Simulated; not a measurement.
# Si2LuRh2, PBEsol +U: a self-consistent calculation at fixed positions

Program: an electronic-structure code (development build), plane waves with its own PAW datasets. The cell is strained, with displaced atoms. It was generated, and needn't be a real material.

## Input

Lengths are in Å, energies in eV and positions fractional. Keys for the starting density, mixing and convergence are left out.

```yaml
crystal:
  lattice:
    - [-0.003654, 3.86504, 0.033068]
    - [3.888401, -0.003654, 0.033505]
    - [1.901256, 1.890111, -4.686723]
  atoms:
    - { symbol: Si, position: [0.363757, 0.369495, 0.271685] }
    - { symbol: Si, position: [0.623743, 0.630499, 0.730053] }
    - { symbol: Lu, position: [0.00078, 0.007501, 0.995987] }
    - { symbol: Rh, position: [0.746152, 0.250117, 0.502994] }
    - { symbol: Rh, position: [0.263075, 0.748767, 0.4956] }
kpoints:
  mp_grid: { grid: [5, 5, 4], shift: [0.0, 0.5, 0.5] }
magnetization:
  spin_polarized: true
  magnetic_field: -6.2
scf:
  occupations: { method: fermi_dirac, width: 0.0141 }
hamiltonian:
  pseudopotentials: { kind: paw }
  xc: pbesol
  hubbard:
    projectors: all-electron-ortho-atomic
    sites: [{ species: Rh, l: d, u: 1.96, j: 0.85 }]
basis:
  ecutwfc: 420
```

## Result

- Free energy: -28534.7863 eV per cell, -5706.9573 eV per atom (its zero depends on the PAW datasets)
- Energy extrapolated to zero smearing: -28534.7855 eV per cell
- Valence electrons: 67
- k-points at the start of the run: 50
- Spin: collinear, with every site's spin moment under 0.01 μB

Electrons near each atom are the smooth valence density's integral over a sphere (radii in Å: Si 1.40, Lu 1.40, Rh 1.40). The spheres may overlap, only waves up to 11 Å⁻¹ are summed, and the values aren't ionic charges.

| Atom | Electrons |
|---|---|
| Si 1 | 4.63 |
| Si 2 | 4.64 |
| Lu 3 | 22.99 |
| Rh 4 | 17.16 |
| Rh 5 | 17.18 |

Long-wave Fourier components of the smooth valence density, as its integral over the cell times exp(-iG·r), in electrons:

| h k l | d, Å | Re | Im |
|---|---|---|---|
| 0 0 1 | 4.719 | -7.55 | 0.41 |
| 0 1 0 | 3.617 | 16.5 | -0.90 |
| 1 0 0 | 3.598 | 15.3 | -0.15 |
| 0 1 1 | 3.573 | 17.4 | -0.40 |
| 1 0 1 | 3.555 | 17.5 | 0.29 |
| 1 -1 0 | 2.744 | -1.96 | 1.41 |
| 1 1 1 | 2.738 | -1.98 | 0.05 |
| 0 1 -1 | 2.467 | 15.6 | -1.09 |
| 1 0 -1 | 2.461 | 17.3 | -0.45 |
| 0 1 2 | 2.425 | 14.8 | 0.03 |
| 1 0 2 | 2.420 | 15.5 | 0.71 |
| 1 1 0 | 2.394 | 31.7 | -1.21 |
| 1 -1 1 | 2.372 | 31.3 | 0.49 |
| 1 -1 -1 | 2.372 | 31.3 | -0.39 |

This state isn't known to be the ground state.
